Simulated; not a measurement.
# K2RuSe6, r2SCAN: a self-consistent calculation at fixed positions

Program: an electronic-structure code (development build), plane waves with its own PAW datasets. The cell is a known structure type with other elements put in, then strained and with its atoms displaced. It was generated, and needn't be a real material.

## Input

Lengths are in Å, energies in eV and positions fractional. Keys for the starting density, mixing and convergence are left out.

```yaml
crystal:
  lattice:
    - [-0.171588, 4.733014, 5.015527]
    - [4.652769, -0.112887, 4.956826]
    - [4.706878, 4.728423, -0.166997]
  atoms:
    - { symbol: K, position: [0.252948, 0.24807, 0.254406] }
    - { symbol: K, position: [0.711804, 0.759324, 0.765225] }
    - { symbol: Ru, position: [0.008323, 0.996176, 0.004364] }
    - { symbol: Se, position: [0.756737, 0.251262, 0.22748] }
    - { symbol: Se, position: [0.226253, 0.752723, 0.262232] }
    - { symbol: Se, position: [0.236657, 0.761466, 0.764679] }
    - { symbol: Se, position: [0.735763, 0.245415, 0.775023] }
    - { symbol: Se, position: [0.248597, 0.226847, 0.750479] }
    - { symbol: Se, position: [0.776834, 0.752296, 0.223742] }
kpoints:
  mp_grid: { grid: [3, 3, 3], shift: [0.0, 0.5, 0.5] }
magnetization:
  spin_polarized: false
scf:
  occupations: { method: fermi_dirac }
  lower_state_search: "off"
hamiltonian:
  pseudopotentials: { kind: paw }
  xc: r2scan
basis:
  ecutwfc: 500
```

## Result

- Free energy: -41845.9432 eV per cell, -4649.5492 eV per atom (its zero depends on the PAW datasets)
- Energy extrapolated to zero smearing: -41845.8024 eV per cell
- Valence electrons: 130
- k-points at the start of the run: 14
- Spin: not polarised

Electrons near each atom are the smooth valence density's integral over a sphere (radii in Å: K 1.40, Ru 1.40, Se 1.40). The spheres may overlap, only waves up to 11 Å⁻¹ are summed, and the values aren't ionic charges.

| Atom | Electrons |
|---|---|
| K 1 | 7.83 |
| K 2 | 7.85 |
| Ru 3 | 15.78 |
| Se 4 | 14.96 |
| Se 5 | 14.98 |
| Se 6 | 14.99 |
| Se 7 | 14.87 |
| Se 8 | 14.92 |
| Se 9 | 14.93 |

Long-wave Fourier components of the smooth valence density, as its integral over the cell times exp(-iG·r), in electrons:

| h k l | d, Å | Re | Im |
|---|---|---|---|
| 1 0 0 | 5.712 | 16.9 | -0.98 |
| 0 0 1 | 5.696 | 20.9 | -0.26 |
| 0 1 0 | 5.623 | 17.9 | 0.42 |
| 1 1 1 | 5.449 | 20.4 | -0.53 |
| 1 1 0 | 5.065 | 26.7 | 1.69 |
| 1 0 1 | 4.785 | 26.2 | -0.50 |
| 0 1 1 | 4.761 | 26.1 | 2.47 |
| 1 0 -1 | 3.552 | -1.44 | 11.2 |
| 0 1 -1 | 3.519 | -1.17 | -3.09 |
| 2 1 1 | 3.439 | -1.48 | -1.74 |
| 1 -1 0 | 3.419 | -1.77 | -6.83 |
| 1 2 1 | 3.391 | -1.09 | -2.24 |
| 1 1 2 | 3.333 | -1.34 | 3.94 |
| 1 1 -1 | 3.072 | 7.02 | 0.34 |

This state isn't known to be the ground state.
